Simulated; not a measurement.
# Si2Au, PBE: a self-consistent calculation at fixed positions

Program: an electronic-structure code (development build), plane waves with its own PAW datasets. The cell is a known structure type with other elements put in, then strained and with its atoms displaced. It was generated, and needn't be a real material.

## Input

Lengths are in Å, energies in eV and positions fractional. Keys for the starting density, mixing and convergence are left out.

```yaml
crystal:
  lattice:
    - [3.447319, -0.015511, 0.049275]
    - [-1.737093, 2.94947, 0.02888]
    - [0.053217, 0.06674, 3.658626]
  atoms:
    - { symbol: Si, position: [0.347487, 0.669905, 0.4988] }
    - { symbol: Si, position: [0.692866, 0.342165, 0.475688] }
    - { symbol: Au, position: [0.001054, 0.990174, 0.995723] }
kpoints:
  mp_grid: { grid: [6, 6, 5], shift: [0.5, 0.5, 0.0] }
magnetization:
  spin_polarized: false
scf:
  occupations: { method: fermi_dirac, width: 0.0264 }
  lower_state_search: "off"
hamiltonian:
  pseudopotentials: { kind: paw }
  xc: pbe
basis:
  ecutwfc: 420
```

## Result

- Free energy: -14415.7065 eV per cell, -4805.2355 eV per atom (its zero depends on the PAW datasets)
- Energy extrapolated to zero smearing: -14415.7052 eV per cell
- Valence electrons: 27
- k-points at the start of the run: 90
- Spin: not polarised

Electrons near each atom are the smooth valence density's integral over a sphere (radii in Å: Si 1.40, Au 1.40). The spheres may overlap, only waves up to 11 Å⁻¹ are summed, and the values aren't ionic charges.

| Atom | Electrons |
|---|---|
| Si 1 | 4.85 |
| Si 2 | 4.86 |
| Au 3 | 18.25 |

Long-wave Fourier components of the smooth valence density, as its integral over the cell times exp(-iG·r), in electrons:

| h k l | d, Å | Re | Im |
|---|---|---|---|
| 0 0 1 | 3.656 | 10.0 | 0.08 |
| 1 -1 0 | 2.986 | 10.4 | -0.69 |
| 1 0 0 | 2.961 | 10.5 | 0.06 |
| 0 1 0 | 2.940 | 10.3 | 0.76 |
| 1 0 1 | 2.351 | 9.47 | 0.16 |
| 0 1 1 | 2.333 | 9.29 | 0.81 |
| 1 -1 1 | 2.320 | 9.26 | -0.38 |
| 1 -1 -1 | 2.305 | 9.21 | -0.91 |
| 1 0 -1 | 2.253 | 8.79 | -0.33 |
| 0 1 -1 | 2.251 | 8.88 | 0.26 |
| 0 0 2 | 1.828 | 6.06 | 0.33 |
| 2 -1 0 | 1.723 | 4.77 | -0.29 |
| 1 -2 0 | 1.711 | 4.65 | -0.65 |
| 1 1 0 | 1.697 | 4.57 | 0.36 |

This state isn't known to be the ground state.
